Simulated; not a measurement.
# O8Tb2Bi4I2, PBE: a self-consistent calculation at fixed positions

Program: an electronic-structure code (development build), plane waves with its own PAW datasets. The cell is strained, with displaced atoms. It was generated, and needn't be a real material.

## Input

Lengths are in Å, energies in eV and positions fractional. Keys for the starting density, mixing and convergence are left out.

```yaml
crystal:
  lattice:
    - [7.858004, -0.017255, 0.040736]
    - [-0.008628, 3.903635, -0.011739]
    - [0.049825, -0.028716, 9.608988]
  atoms:
    - { symbol: O, position: [0.239307, 0.001448, 0.831368] }
    - { symbol: O, position: [0.76705, 0.038808, 0.834521] }
    - { symbol: O, position: [0.019539, 0.43626, 0.838317] }
    - { symbol: O, position: [0.487942, 0.509617, 0.863011] }
    - { symbol: O, position: [0.252128, 0.992619, 0.142892] }
    - { symbol: O, position: [0.743271, 0.980139, 0.15403] }
    - { symbol: O, position: [0.013062, 0.538892, 0.148449] }
    - { symbol: O, position: [0.504245, 0.467279, 0.134767] }
    - { symbol: Tb, position: [0.003123, 0.99959, 0.007959] }
    - { symbol: Tb, position: [0.511242, 0.009668, 0.967878] }
    - { symbol: Bi, position: [0.258966, 0.479935, 0.749837] }
    - { symbol: Bi, position: [0.722546, 0.474212, 0.734755] }
    - { symbol: Bi, position: [0.244546, 0.459935, 0.232383] }
    - { symbol: Bi, position: [0.7353, 0.496742, 0.254122] }
    - { symbol: I, position: [0.018136, 0.039456, 0.504977] }
    - { symbol: I, position: [0.499181, 0.014057, 0.496469] }
kpoints:
  mp_grid: { grid: [3, 5, 2], shift: [0.0, 0.5, 0.0] }
magnetization:
  spin_polarized: false
scf:
  occupations: { method: fermi_dirac }
  lower_state_search: "off"
hamiltonian:
  pseudopotentials: { kind: paw }
  xc: pbe
basis:
  ecutwfc: 420
```

## Result

- Free energy: -89033.8865 eV per cell, -5564.6179 eV per atom (its zero depends on the PAW datasets)
- Energy extrapolated to zero smearing: -89033.1359 eV per cell
- Valence electrons: 180
- k-points at the start of the run: 16
- Spin: not polarised

Electrons near each atom are the smooth valence density's integral over a sphere (radii in Å: O 0.95, Tb 1.40, Bi 1.40, I 1.40). The spheres may overlap, only waves up to 11 Å⁻¹ are summed, and the values aren't ionic charges.

| Atom | Electrons |
|---|---|
| O 1 | 5.75 |
| O 2 | 5.72 |
| O 3 | 5.66 |
| O 4 | 5.81 |
| O 5 | 5.75 |
| O 6 | 5.69 |
| O 7 | 5.74 |
| O 8 | 5.68 |
| Tb 9 | 16.84 |
| Tb 10 | 16.95 |
| Bi 11 | 13.09 |
| Bi 12 | 12.82 |
| Bi 13 | 13.04 |
| Bi 14 | 12.78 |
| I 15 | 15.11 |
| I 16 | 15.11 |

Long-wave Fourier components of the smooth valence density, as its integral over the cell times exp(-iG·r), in electrons:

| h k l | d, Å | Re | Im |
|---|---|---|---|
| 0 0 1 | 9.608 | 30.0 | 3.92 |
| 1 0 0 | 7.858 | -3.12 | -2.77 |
| 1 0 1 | 6.114 | 0.94 | -5.30 |
| 1 0 -1 | 6.052 | -1.19 | 2.66 |
| 0 0 2 | 4.804 | -2.12 | -1.23 |
| 1 0 2 | 4.118 | 0.10 | -7.91 |
| 1 0 -2 | 4.080 | 2.08 | 6.48 |
| 2 0 0 | 3.929 | 13.2 | -11.3 |
| 0 1 0 | 3.904 | 13.4 | -12.2 |
| 2 0 1 | 3.650 | 3.59 | 1.81 |
| 0 1 -1 | 3.624 | -1.25 | -0.27 |
| 2 0 -1 | 3.623 | 5.18 | -2.46 |
| 0 1 1 | 3.609 | 6.26 | 4.50 |
| 1 -1 0 | 3.502 | 4.65 | 1.20 |

This state isn't known to be the ground state.
